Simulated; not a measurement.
# La6Ge6Br4, a composed functional: a self-consistent calculation at fixed positions

Program: an electronic-structure code (development build), plane waves with its own PAW datasets. The cell is a slab in vacuum. It was generated, and needn't be a real material.

## Input

Lengths are in Å, energies in eV and positions fractional. Keys for the starting density, mixing and convergence are left out.

```yaml
crystal:
  lattice:
    - [11.881069, 0.0, 0.0]
    - [-2.023493, -9.46783, 0.0]
    - [0.0, 0.0, 20.57034363]
  atoms:
    - { symbol: La, position: [0.168548, 0.345434, 0.43434338] }
    - { symbol: La, position: [0.895318, 0.669453, 0.44705638] }
    - { symbol: Ge, position: [0.355246, 0.156517, 0.52099777] }
    - { symbol: Ge, position: [0.82476, 0.744076, 0.58244588] }
    - { symbol: La, position: [0.298706, 0.870622, 0.58678376] }
    - { symbol: La, position: [0.876666, 0.044804, 0.48175153] }
    - { symbol: La, position: [0.616384, 0.731799, 0.51161588] }
    - { symbol: La, position: [0.589013, 0.186391, 0.5617531] }
    - { symbol: Ge, position: [0.427992, 0.912602, 0.45614701] }
    - { symbol: Ge, position: [0.624516, 0.053292, 0.41321624] }
    - { symbol: Br, position: [0.253634, 0.542831, 0.57097526] }
    - { symbol: Br, position: [0.929219, 0.362521, 0.51548037] }
    - { symbol: Ge, position: [0.155437, 0.072825, 0.54143398] }
    - { symbol: Ge, position: [0.045632, 0.792937, 0.53335374] }
    - { symbol: Br, position: [0.394719, 0.524994, 0.4272627] }
    - { symbol: Br, position: [0.672605, 0.412197, 0.47345303] }
kpoints:
  mp_grid: { grid: [2, 2, 1], shift: [0.5, 0.0, 0.0] }
magnetization:
  spin_polarized: false
scf:
  occupations: { method: fermi_dirac }
  lower_state_search: "off"
hamiltonian:
  pseudopotentials: { kind: paw }
  xc: { exchange: rpbe, correlation: vwn5 }
efield:
  axis: 3
  dipole_correction: true
  amplitude: -0.186
basis:
  ecutwfc: 420
```

## Result

- Free energy: -75299.8447 eV per cell, -4706.2403 eV per atom (its zero depends on the PAW datasets)
- Energy extrapolated to zero smearing: -75299.5655 eV per cell
- Valence electrons: 178
- k-points at the start of the run: 2
- Spin: not polarised

Electrons near each atom are the smooth valence density's integral over a sphere (radii in Å: La 1.40, Ge 1.40, Br 1.40). The spheres may overlap, only waves up to 11 Å⁻¹ are summed, and the values aren't ionic charges.

| Atom | Electrons |
|---|---|
| La 1 | 8.12 |
| La 2 | 8.34 |
| Ge 3 | 12.94 |
| Ge 4 | 12.78 |
| La 5 | 8.25 |
| La 6 | 8.15 |
| La 7 | 8.18 |
| La 8 | 8.21 |
| Ge 9 | 12.72 |
| Ge 10 | 12.65 |
| Br 11 | 6.09 |
| Br 12 | 6.11 |
| Ge 13 | 12.87 |
| Ge 14 | 12.93 |
| Br 15 | 6.12 |
| Br 16 | 6.15 |

Long-wave Fourier components of the smooth valence density, as the integral over the cell of the density times exp(-iG·r), in electrons:

| h k l | d, Å | Re | Im |
|---|---|---|---|
| 0 0 1 | 20.570 | -164 | 5.21 |
| 1 0 0 | 11.619 | -5.02 | -5.14 |
| 0 0 2 | 10.285 | 128 | -9.17 |
| 1 0 1 | 10.117 | 9.57 | 13.4 |
| 1 0 -1 | 10.117 | -2.41 | -2.99 |
| 0 1 0 | 9.468 | 33.0 | 12.0 |
| 0 1 1 | 8.601 | -39.4 | -7.62 |
| 0 1 -1 | 8.601 | -22.1 | -12.6 |
| 1 -1 0 | 8.230 | -0.14 | -20.8 |
| 1 0 2 | 7.701 | -10.5 | -20.1 |
| 1 0 -2 | 7.701 | 10.6 | 9.24 |
| 1 -1 1 | 7.641 | 14.2 | 27.6 |
| 1 -1 -1 | 7.641 | -16.4 | 13.4 |
| 0 1 2 | 6.966 | 38.8 | 0.46 |

This state isn't known to be the ground state.
